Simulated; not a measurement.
# Cs2S2O6, a composed functional: a self-consistent calculation at fixed positions

Program: an electronic-structure code (development build), plane waves with its own PAW datasets. The cell is a known structure type with other elements put in, at an estimated volume. It was generated, and needn't be a real material.

## Input

Lengths are in Å, energies in eV and positions fractional. Keys for the starting density, mixing and convergence are left out.

```yaml
crystal:
  lattice:
    - [3.052327, 5.286782, 0.0]
    - [-3.052327, 5.286782, 0.0]
    - [0.0, -3.524522, 6.90314]
  atoms:
    - { symbol: Cs, position: [0.0, 0.0, 0.0] }
    - { symbol: Cs, position: [0.5, 0.5, 0.5] }
    - { symbol: S, position: [0.25, 0.25, 0.75] }
    - { symbol: S, position: [0.75, 0.75, 0.25] }
    - { symbol: O, position: [0.4896, 0.0104, 0.75] }
    - { symbol: O, position: [0.25, 0.4896, 0.75] }
    - { symbol: O, position: [0.0104, 0.25, 0.75] }
    - { symbol: O, position: [0.5104, 0.9896, 0.25] }
    - { symbol: O, position: [0.75, 0.5104, 0.25] }
    - { symbol: O, position: [0.9896, 0.75, 0.25] }
kpoints:
  mp_grid: { grid: [4, 4, 3], shift: [0.5, 0.5, 0.5] }
magnetization:
  spin_polarized: false
scf:
  occupations: { method: fermi_dirac }
  lower_state_search: "off"
hamiltonian:
  pseudopotentials: { kind: paw }
  xc: { exchange: rpbe, correlation: pbe }
basis:
  ecutwfc: 420
```

## Result

- Free energy: -16583.3056 eV per cell, -1658.3306 eV per atom (its zero depends on the PAW datasets)
- Energy extrapolated to zero smearing: -16583.1531 eV per cell
- Valence electrons: 66
- k-points at the start of the run: 16
- Spin: not polarised

Electrons near each atom are the smooth valence density's integral over a sphere (radii in Å: Cs 1.40, S 1.32, O 0.95). The spheres may overlap, only waves up to 11 Å⁻¹ are summed, and the values aren't ionic charges.

| Atom | Electrons |
|---|---|
| Cs 1 | 6.74 |
| Cs 2 | 6.74 |
| S 3 | 9.08 |
| S 4 | 9.08 |
| O 5 | 5.89 |
| O 6 | 5.89 |
| O 7 | 5.89 |
| O 8 | 5.89 |
| O 9 | 5.89 |
| O 10 | 5.89 |

Long-wave Fourier components of the smooth valence density, as its integral over the cell times exp(-iG·r), in electrons:

| h k l | d, Å | Re | Im |
|---|---|---|---|
| 1 0 -1 | 4.709 | -8.96 | 0.00 |
| 0 1 -1 | 4.709 | -8.96 | 0.00 |
| 1 1 0 | 4.709 | -8.96 | 0.00 |
| 0 1 1 | 3.699 | 26.0 | 0.00 |
| 1 0 1 | 3.699 | 26.0 | 0.00 |
| 1 1 -2 | 3.699 | 26.0 | 0.00 |
| 0 0 2 | 3.452 | -26.9 | 0.00 |
| 1 -1 0 | 3.052 | 3.29 | 0.00 |
| 2 1 -1 | 3.052 | 3.29 | 0.00 |
| 1 2 -1 | 3.052 | 3.29 | 0.00 |
| 1 -1 1 | 2.792 | -15.9 | 0.00 |
| 1 -1 -1 | 2.792 | 15.9 | 0.00 |
| 2 1 -2 | 2.792 | -15.9 | 0.00 |
| 1 2 -2 | 2.792 | 15.9 | 0.00 |

This state isn't known to be the ground state.
